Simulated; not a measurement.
# CdNd, a composed functional: a self-consistent calculation at fixed positions

Program: an electronic-structure code (development build), plane waves with its own PAW datasets. The cell is a known structure type with other elements put in, at an estimated volume. It was generated, and needn't be a real material.

## Input

Lengths are in Å, energies in eV and positions fractional. Keys for the starting density, mixing and convergence are left out.

```yaml
crystal:
  lattice:
    - [3.749653, 0.0, 0.0]
    - [0.0, 3.749653, 0.0]
    - [0.0, 0.0, 3.749653]
  atoms:
    - { symbol: Cd, position: [0.0, 0.0, 0.0] }
    - { symbol: Nd, position: [0.5, 0.5, 0.5] }
kpoints:
  mp_grid: { grid: [5, 5, 5], shift: [0.5, 0.5, 0.5] }
magnetization:
  spin_polarized: false
scf:
  occupations: { method: fermi_dirac }
  lower_state_search: "off"
hamiltonian:
  pseudopotentials: { kind: paw }
  xc: { exchange: b88, correlation: pbe }
basis:
  ecutwfc: 420
```

## Result

- Free energy: -15629.7132 eV per cell, -7814.8566 eV per atom (its zero depends on the PAW datasets)
- Energy extrapolated to zero smearing: -15629.3920 eV per cell
- Valence electrons: 34
- k-points at the start of the run: 10
- Spin: not polarised

Electrons near each atom are the smooth valence density's integral over a sphere (radii in Å: Cd 1.40, Nd 1.40). The spheres may overlap, only waves up to 11 Å⁻¹ are summed, and the values aren't ionic charges.

| Atom | Electrons |
|---|---|
| Cd 1 | 18.88 |
| Nd 2 | 11.56 |

Long-wave Fourier components of the smooth valence density, as its integral over the cell times exp(-iG·r), in electrons:

| h k l | d, Å | Re | Im |
|---|---|---|---|
| 0 0 1 | 3.750 | 7.05 | 0.00 |
| 0 1 0 | 3.750 | 7.05 | 0.00 |
| 1 0 0 | 3.750 | 7.05 | 0.00 |
| 0 1 1 | 2.651 | 17.8 | 0.00 |
| 0 1 -1 | 2.651 | 17.8 | 0.00 |
| 1 0 1 | 2.651 | 17.8 | 0.00 |
| 1 0 -1 | 2.651 | 17.8 | 0.00 |
| 1 1 0 | 2.651 | 17.8 | 0.00 |
| 1 -1 0 | 2.651 | 17.8 | 0.00 |
| 1 1 1 | 2.165 | 6.11 | 0.00 |
| 1 1 -1 | 2.165 | 6.11 | 0.00 |
| 1 -1 1 | 2.165 | 6.11 | 0.00 |
| 1 -1 -1 | 2.165 | 6.11 | 0.00 |
| 0 0 2 | 1.875 | 11.1 | 0.00 |

This state isn't known to be the ground state.
